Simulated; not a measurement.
# NaO2Rh, LDA: a self-consistent calculation at fixed positions

Program: an electronic-structure code (development build), plane waves with its own PAW datasets. The cell is a slab in vacuum. It was generated, and needn't be a real material.

## Input

Lengths are in Å, energies in eV and positions fractional. Keys for the starting density, mixing and convergence are left out.

```yaml
crystal:
  lattice:
    - [5.515211, 0.0, 0.0]
    - [0.07937, 3.079163, 0.0]
    - [0.0, 0.0, 18.15085033]
  atoms:
    - { symbol: Na, position: [0.944495, 0.904676, 0.47723875] }
    - { symbol: O, position: [0.556167, 0.918887, 0.53170238] }
    - { symbol: O, position: [0.201871, 0.321603, 0.52975484] }
    - { symbol: Rh, position: [0.449756, 0.333404, 0.46829762] }
kpoints:
  mp_grid: { grid: [3, 6, 1], shift: [0.0, 0.5, 0.0] }
magnetization:
  spin_polarized: false
scf:
  occupations: { method: fermi_dirac }
  lower_state_search: "off"
hamiltonian:
  pseudopotentials: { kind: paw }
  xc: lda
efield:
  axis: 3
  dipole_correction: true
basis:
  ecutwfc: 420
```

## Result

- Free energy: -8849.4817 eV per cell, -2212.3704 eV per atom (its zero depends on the PAW datasets)
- Energy extrapolated to zero smearing: -8849.4011 eV per cell
- Valence electrons: 38
- k-points at the start of the run: 9
- Spin: not polarised

Electrons near each atom are the smooth valence density's integral over a sphere (radii in Å: Na 1.40, O 0.95, Rh 1.40). The spheres may overlap, only waves up to 11 Å⁻¹ are summed, and the values aren't ionic charges.

| Atom | Electrons |
|---|---|
| Na 1 | 8.44 |
| O 2 | 5.52 |
| O 3 | 5.56 |
| Rh 4 | 16.82 |

Long-wave Fourier components of the smooth valence density, as its integral over the cell times exp(-iG·r), in electrons:

| h k l | d, Å | Re | Im |
|---|---|---|---|
| 0 0 1 | 18.151 | -36.9 | -2.20 |
| 0 0 2 | 9.075 | 33.7 | 4.09 |
| 0 0 3 | 6.050 | -29.0 | -5.48 |
| 1 0 0 | 5.513 | -9.94 | -5.29 |
| 1 0 1 | 5.275 | 9.56 | 6.07 |
| 1 0 -1 | 5.275 | 9.41 | 4.10 |
| 1 0 2 | 4.712 | -8.40 | -6.27 |
| 1 0 -2 | 4.712 | -8.02 | -2.74 |
| 0 0 4 | 4.538 | 23.4 | 6.38 |
| 1 0 3 | 4.075 | 6.71 | 5.85 |
| 1 0 -3 | 4.075 | 6.00 | 1.44 |
| 0 0 5 | 3.630 | -17.6 | -6.85 |
| 1 0 4 | 3.504 | -4.80 | -4.91 |
| 1 0 -4 | 3.504 | -3.65 | -0.39 |

This state isn't known to be the ground state.
